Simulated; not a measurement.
# Np2Fe4, PBE: a self-consistent calculation at fixed positions

Program: an electronic-structure code (development build), plane waves with its own PAW datasets. The cell matches entry 1522347 of the Crystallography Open Database, at 1.010 times its volume per atom.

## Input

Lengths are in Å, energies in eV and positions fractional. Keys for the starting density, mixing and convergence are left out.

```yaml
crystal:
  lattice:
    - [0.0, 3.584369, 3.584369]
    - [3.584369, 0.0, 3.584369]
    - [3.584369, 3.584369, 0.0]
  atoms:
    - { symbol: Np, position: [0.0, 0.0, 0.0] }
    - { symbol: Np, position: [0.25, 0.25, 0.25] }
    - { symbol: Fe, position: [0.625, 0.625, 0.625] }
    - { symbol: Fe, position: [0.125, 0.625, 0.625] }
    - { symbol: Fe, position: [0.625, 0.625, 0.125] }
    - { symbol: Fe, position: [0.625, 0.125, 0.625] }
kpoints:
  mp_grid: { grid: [4, 4, 4], shift: [0.0, 0.0, 0.0] }
magnetization:
  spin_polarized: false
scf:
  occupations: { method: fermi_dirac }
  lower_state_search: "off"
hamiltonian:
  pseudopotentials: { kind: paw }
  xc: pbe
basis:
  ecutwfc: 420
```

## Result

- Free energy: -47050.0554 eV per cell, -7841.6759 eV per atom (its zero depends on the PAW datasets)
- Energy extrapolated to zero smearing: -47049.7526 eV per cell
- Valence electrons: 94
- k-points at the start of the run: 8
- Spin: not polarised

Electrons near each atom are the smooth valence density's integral over a sphere (radii in Å: Np 1.40, Fe 1.40). The spheres may overlap, only waves up to 11 Å⁻¹ are summed, and the values aren't ionic charges.

| Atom | Electrons |
|---|---|
| Np 1 | 12.27 |
| Np 2 | 12.27 |
| Fe 3 | 15.95 |
| Fe 4 | 15.95 |
| Fe 5 | 15.95 |
| Fe 6 | 15.95 |

Long-wave Fourier components of the smooth valence density, as the integral over the cell of the density times exp(-iG·r), in electrons:

| h k l | d, Å | Re | Im |
|---|---|---|---|
| 0 0 1 | 4.139 | -9.38 | 9.38 |
| 0 1 0 | 4.139 | -9.38 | 9.38 |
| 1 0 0 | 4.139 | -9.38 | 9.38 |
| 1 1 1 | 4.139 | -9.38 | -9.38 |
| 1 2 1 | 2.534 | 9.61 | 0.00 |
| 2 1 1 | 2.534 | 9.61 | 0.00 |
| 0 1 -1 | 2.534 | 9.61 | 0.00 |
| 1 0 -1 | 2.534 | 9.61 | 0.00 |
| 1 1 2 | 2.534 | 9.61 | 0.00 |
| 1 -1 0 | 2.534 | 9.61 | 0.00 |
| 0 2 1 | 2.162 | 16.1 | 16.1 |
| 1 1 -1 | 2.162 | 16.1 | -16.1 |
| 1 2 0 | 2.162 | 16.1 | 16.1 |
| 1 2 2 | 2.162 | 16.1 | -16.1 |

This state isn't known to be the ground state. Spin polarisation was switched off, and a magnetic state may lie much lower.
